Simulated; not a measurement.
# Pb2W2O8, a composed functional: a self-consistent calculation at fixed positions

Program: an electronic-structure code (development build), plane waves with its own PAW datasets. The cell matches entry 9009813 of the Crystallography Open Database, at 1.011 times its volume per atom.

## Input

Lengths are in Å, energies in eV and positions fractional. Keys for the starting density, mixing and convergence are left out.

```yaml
crystal:
  lattice:
    - [-2.72629725, 2.72629725, 6.04647403]
    - [2.72629725, -2.72629725, 6.04647403]
    - [2.72629725, 2.72629725, -6.04647403]
  atoms:
    - { symbol: Pb, position: [0.875, 0.625, 0.25] }
    - { symbol: Pb, position: [0.125, 0.375, 0.75] }
    - { symbol: W, position: [0.375, 0.125, 0.25] }
    - { symbol: W, position: [0.625, 0.875, 0.75] }
    - { symbol: O, position: [0.14927, 0.27499, 0.3426] }
    - { symbol: O, position: [0.77499, 0.93239, 0.12572] }
    - { symbol: O, position: [0.43239, 0.80667, 0.1574] }
    - { symbol: O, position: [0.30667, 0.64927, 0.37428] }
    - { symbol: O, position: [0.85073, 0.72501, 0.6574] }
    - { symbol: O, position: [0.22501, 0.06761, 0.87428] }
    - { symbol: O, position: [0.56761, 0.19333, 0.8426] }
    - { symbol: O, position: [0.69333, 0.35073, 0.62572] }
kpoints:
  mp_grid: { grid: [4, 4, 5], shift: [0.0, 0.0, 0.5] }
magnetization:
  spin_polarized: false
scf:
  occupations: { method: fermi_dirac }
  lower_state_search: "off"
hamiltonian:
  pseudopotentials: { kind: paw }
  xc: { exchange: rpbe, correlation: lyp }
basis:
  ecutwfc: 420
```

## Result

- Free energy: -49146.6773 eV per cell, -4095.5564 eV per atom (its zero depends on the PAW datasets)
- Energy extrapolated to zero smearing: -49146.6773 eV per cell
- Valence electrons: 104
- k-points at the start of the run: 42
- Spin: not polarised

Electrons near each atom are the smooth valence density's integral over a sphere (radii in Å: Pb 1.40, W 1.40, O 0.95). The spheres may overlap, only waves up to 11 Å⁻¹ are summed, and the values aren't ionic charges.

| Atom | Electrons |
|---|---|
| Pb 1 | 11.77 |
| Pb 2 | 11.77 |
| W 3 | 13.77 |
| W 4 | 13.77 |
| O 5 | 5.76 |
| O 6 | 5.76 |
| O 7 | 5.76 |
| O 8 | 5.76 |
| O 9 | 5.76 |
| O 10 | 5.76 |
| O 11 | 5.76 |
| O 12 | 5.76 |

Long-wave Fourier components of the smooth valence density, as its integral over the cell times exp(-iG·r), in electrons:

| h k l | d, Å | Re | Im |
|---|---|---|---|
| 1 0 0 | 4.971 | -5.37 | 0.00 |
| 0 1 0 | 4.971 | 5.37 | 0.00 |
| 0 1 -1 | 4.971 | 5.37 | 0.00 |
| 1 0 -1 | 4.971 | 5.37 | 0.00 |
| 0 2 -1 | 3.251 | 32.7 | 0.00 |
| 1 1 0 | 3.251 | -32.7 | 0.00 |
| 1 1 -2 | 3.251 | 32.7 | 0.00 |
| 2 0 -1 | 3.251 | -32.7 | 0.00 |
| 1 2 -2 | 3.241 | 6.51 | 0.00 |
| 1 2 -1 | 3.241 | -6.51 | 0.00 |
| 2 1 -1 | 3.241 | -6.51 | 0.00 |
| 2 1 -2 | 3.241 | -6.51 | 0.00 |
| 2 2 -2 | 3.023 | -10.7 | 0.00 |
| 1 -1 1 | 2.726 | -6.37 | 0.00 |

This state isn't known to be the ground state.
